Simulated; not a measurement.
# Te4Au2I2, HSE06: a self-consistent calculation at fixed positions

Program: an electronic-structure code (development build), plane waves with its own PAW datasets. The cell is a crystal's, with a point defect. It was generated, and needn't be a real material.

## Input

Lengths are in Å, energies in eV and positions fractional. Keys for the starting density, mixing and convergence are left out.

```yaml
crystal:
  lattice:
    - [4.11617, 0.012403, 0.021909]
    - [0.038466, 12.894813, -0.007772]
    - [0.025609, -0.002929, 4.833919]
  atoms:
    - { symbol: Te, position: [0.482076, 0.069523, 0.176089] }
    - { symbol: Te, position: [0.603185, 0.435471, 0.144103] }
    - { symbol: Te, position: [0.539975, 0.931768, 0.82669] }
    - { symbol: Au, position: [0.443851, 0.578143, 0.798261] }
    - { symbol: Au, position: [0.005209, 0.988336, 0.484798] }
    - { symbol: Te, position: [0.03549, 0.498238, 0.503961] }
    - { symbol: I, position: [0.054183, 0.245321, 0.758034] }
    - { symbol: I, position: [0.013038, 0.752785, 0.224259] }
kpoints:
  mp_grid: { grid: [3, 1, 3], shift: [0, 0, 0] }
magnetization:
  spin_polarized: false
scf:
  occupations: { method: fermi_dirac, width: 0.0418 }
hamiltonian:
  pseudopotentials: { kind: paw }
  xc: hse06
basis:
  ecutwfc: 420
```

## Result

The hybrid ran on the mesh above. Its free energy and density were then corrected to a 5×2×4 mesh, by adding the change that a PBE run showed between the two meshes.

- Free energy: -69274.7003 eV per cell, -8659.3375 eV per atom (its zero depends on the PAW datasets)
- Valence electrons: 136
- k-points at the start of the run: 5
- Spin: not polarised

Electrons near each atom are the smooth valence density's integral over a sphere (radii in Å: Te 1.40, Au 1.40, I 1.40). The spheres may overlap, only waves up to 11 Å⁻¹ are summed, and the values aren't ionic charges.

| Atom | Electrons |
|---|---|
| Te 1 | 14.16 |
| Te 2 | 14.08 |
| Te 3 | 14.18 |
| Au 4 | 17.92 |
| Au 5 | 17.89 |
| Te 6 | 14.18 |
| I 7 | 15.04 |
| I 8 | 15.04 |

Long-wave Fourier components of the smooth valence density, as its integral over the cell times exp(-iG·r), in electrons:

| h k l | d, Å | Re | Im |
|---|---|---|---|
| 0 1 0 | 12.895 | 1.33 | 3.68 |
| 0 2 0 | 6.447 | 37.5 | -1.72 |
| 0 0 1 | 4.834 | -1.31 | 3.81 |
| 0 1 -1 | 4.528 | -10.4 | 5.24 |
| 0 1 1 | 4.524 | 3.27 | -5.81 |
| 0 3 0 | 4.298 | 1.53 | 6.31 |
| 1 0 0 | 4.116 | 4.72 | -4.70 |
| 1 1 0 | 3.928 | 3.67 | 0.45 |
| 1 -1 0 | 3.914 | 3.23 | 2.23 |
| 0 2 -1 | 3.870 | -17.5 | -0.94 |
| 0 2 1 | 3.865 | -10.3 | -0.35 |
| 1 2 0 | 3.479 | -36.0 | 11.1 |
| 1 -2 0 | 3.460 | -13.5 | -1.61 |
| 0 4 0 | 3.224 | 35.0 | 2.86 |

This state isn't known to be the ground state.
